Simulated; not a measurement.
# ReO6MgSr2, PBE: a self-consistent calculation at fixed positions

Program: an electronic-structure code (development build), plane waves with its own PAW datasets. The cell matches entry 1532707 of the Crystallography Open Database, at 0.980 times its volume per atom.

## Input

Lengths are in Å, energies in eV and positions fractional. Keys for the starting density, mixing and convergence are left out.

```yaml
crystal:
  lattice:
    - [0.0, 5.534659, 0.0]
    - [5.534659, 0.0, 0.0]
    - [2.76733, 2.76733, -3.935898]
  atoms:
    - { symbol: Re, position: [0.0, 0.0, 0.0] }
    - { symbol: O, position: [0.2466, 0.2466, 0.0] }
    - { symbol: O, position: [0.2466, 0.7534, 0.0] }
    - { symbol: O, position: [0.7534, 0.7534, 0.0] }
    - { symbol: O, position: [0.7534, 0.2466, 0.0] }
    - { symbol: Mg, position: [0.5, 0.5, 0.0] }
    - { symbol: O, position: [0.2471, 0.2471, 0.5058] }
    - { symbol: O, position: [0.7529, 0.7529, 0.4942] }
    - { symbol: Sr, position: [0.75, 0.25, 0.5] }
    - { symbol: Sr, position: [0.25, 0.75, 0.5] }
kpoints:
  mp_grid: { grid: [4, 4, 5], shift: [0.0, 0.0, 0.0] }
magnetization:
  spin_polarized: false
scf:
  occupations: { method: fermi_dirac }
  lower_state_search: "off"
hamiltonian:
  pseudopotentials: { kind: paw }
  xc: pbe
basis:
  ecutwfc: 420
```

## Result

- Free energy: -23294.6485 eV per cell, -2329.4649 eV per atom (its zero depends on the PAW datasets)
- Energy extrapolated to zero smearing: -23294.5791 eV per cell
- Valence electrons: 81
- k-points at the start of the run: 27
- Spin: not polarised

Electrons near each atom are the smooth valence density's integral over a sphere (radii in Å: Re 1.40, O 0.95, Mg 1.40, Sr 1.40). The spheres may overlap, only waves up to 11 Å⁻¹ are summed, and the values aren't ionic charges.

| Atom | Electrons |
|---|---|
| Re 1 | 14.60 |
| O 2 | 5.75 |
| O 3 | 5.75 |
| O 4 | 5.75 |
| O 5 | 5.75 |
| Mg 6 | 10.29 |
| O 7 | 5.74 |
| O 8 | 5.74 |
| Sr 9 | 8.05 |
| Sr 10 | 8.05 |

Long-wave Fourier components of the smooth valence density, as the integral over the cell of the density times exp(-iG·r), in electrons:

| h k l | d, Å | Re | Im |
|---|---|---|---|
| 0 1 0 | 4.528 | 3.31 | 0.00 |
| 0 1 1 | 4.528 | 3.31 | 0.00 |
| 1 0 1 | 4.528 | 3.31 | 0.00 |
| 1 0 0 | 4.528 | 3.31 | 0.00 |
| 0 0 1 | 3.936 | 16.1 | 0.00 |
| 1 -1 0 | 3.914 | 16.1 | 0.00 |
| 1 1 1 | 3.914 | 16.1 | 0.00 |
| 1 1 2 | 2.775 | 14.1 | 0.00 |
| 1 -1 1 | 2.775 | 14.1 | 0.00 |
| 1 -1 -1 | 2.775 | 14.1 | 0.00 |
| 1 1 0 | 2.775 | 14.1 | 0.00 |
| 0 2 1 | 2.767 | 14.0 | 0.00 |
| 2 0 1 | 2.767 | 14.0 | 0.00 |
| 0 1 2 | 2.371 | -0.46 | 0.00 |

This state isn't known to be the ground state.
